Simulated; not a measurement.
# Ba4S12Ta4, PBE: a self-consistent calculation at fixed positions

Program: an electronic-structure code (development build), plane waves with its own PAW datasets. The cell is strained, with displaced atoms. It was generated, and needn't be a real material.

## Input

Lengths are in Å, energies in eV and positions fractional. Keys for the starting density, mixing and convergence are left out.

```yaml
crystal:
  lattice:
    - [6.822448, 0.02819, 0.00515]
    - [-3.38249, 5.903015, 5.708912]
    - [3.391132, -5.969534, 5.782721]
  atoms:
    - { symbol: Ba, position: [0.289146, 0.69869, 0.06052] }
    - { symbol: Ba, position: [0.341859, 0.201598, 0.534308] }
    - { symbol: Ba, position: [0.690251, 0.801945, 0.450398] }
    - { symbol: Ba, position: [0.680897, 0.290937, 0.963387] }
    - { symbol: S, position: [0.176766, 0.785893, 0.442264] }
    - { symbol: S, position: [0.144306, 0.283573, 0.949019] }
    - { symbol: S, position: [0.817121, 0.45177, 0.308233] }
    - { symbol: S, position: [0.827037, 0.954771, 0.796818] }
    - { symbol: S, position: [0.654284, 0.022299, 0.217876] }
    - { symbol: S, position: [0.641666, 0.535191, 0.680185] }
    - { symbol: S, position: [0.819216, 0.728643, 0.062117] }
    - { symbol: S, position: [0.778725, 0.192193, 0.558047] }
    - { symbol: S, position: [0.193674, 0.056277, 0.199303] }
    - { symbol: S, position: [0.175877, 0.5336, 0.697074] }
    - { symbol: S, position: [0.348494, 0.450956, 0.279762] }
    - { symbol: S, position: [0.322616, 0.975776, 0.814092] }
    - { symbol: Ta, position: [0.001442, 0.006179, 0.008042] }
    - { symbol: Ta, position: [0.043081, 0.50888, 0.490433] }
    - { symbol: Ta, position: [0.961691, 0.234057, 0.250048] }
    - { symbol: Ta, position: [0.956357, 0.75779, 0.763453] }
kpoints:
  mp_grid: { grid: [3, 3, 2], shift: [0.5, 0.5, 0.5] }
magnetization:
  spin_polarized: false
scf:
  occupations: { method: gaussian, width: 0.2029 }
  lower_state_search: "off"
hamiltonian:
  pseudopotentials: { kind: paw }
  xc: pbe
basis:
  ecutwfc: 420
```

## Result

- Free energy: -74379.6813 eV per cell, -3718.9841 eV per atom (its zero depends on the PAW datasets)
- Energy extrapolated to zero smearing: -74379.6095 eV per cell
- Valence electrons: 164
- k-points at the start of the run: 9
- Spin: not polarised

Electrons near each atom are the smooth valence density's integral over a sphere (radii in Å: Ba 1.40, S 1.32, Ta 1.40). The spheres may overlap, only waves up to 11 Å⁻¹ are summed, and the values aren't ionic charges.

| Atom | Electrons |
|---|---|
| Ba 1 | 7.31 |
| Ba 2 | 7.33 |
| Ba 3 | 7.32 |
| Ba 4 | 7.31 |
| S 5 | 5.46 |
| S 6 | 5.49 |
| S 7 | 5.50 |
| S 8 | 5.64 |
| S 9 | 5.57 |
| S 10 | 5.32 |
| S 11 | 5.51 |
| S 12 | 5.34 |
| S 13 | 5.47 |
| S 14 | 5.44 |
| S 15 | 5.41 |
| S 16 | 5.47 |
| Ta 17 | 11.71 |
| Ta 18 | 11.38 |
| Ta 19 | 11.39 |
| Ta 20 | 11.31 |

Long-wave Fourier components of the smooth valence density, as its integral over the cell times exp(-iG·r), in electrons:

| h k l | d, Å | Re | Im |
|---|---|---|---|
| 0 0 1 | 8.314 | 0.20 | -4.30 |
| 0 1 0 | 8.219 | 3.50 | -0.98 |
| 0 1 -1 | 5.950 | 36.5 | -0.34 |
| 1 0 0 | 5.940 | 35.5 | 3.00 |
| 1 -1 1 | 5.898 | 35.4 | 3.91 |
| 1 0 1 | 5.870 | 4.03 | 0.00 |
| 1 -1 0 | 5.862 | 1.83 | 1.38 |
| 0 1 1 | 5.745 | 4.80 | -0.68 |
| 1 0 -1 | 4.203 | 5.19 | 0.42 |
| 1 1 0 | 4.181 | 1.38 | 6.11 |
| 1 -1 2 | 4.176 | -1.66 | -2.81 |
| 0 0 2 | 4.157 | 4.69 | 0.49 |
| 1 -2 1 | 4.149 | 5.21 | -0.39 |
| 1 -1 -1 | 4.139 | -2.88 | -5.27 |

This state isn't known to be the ground state.
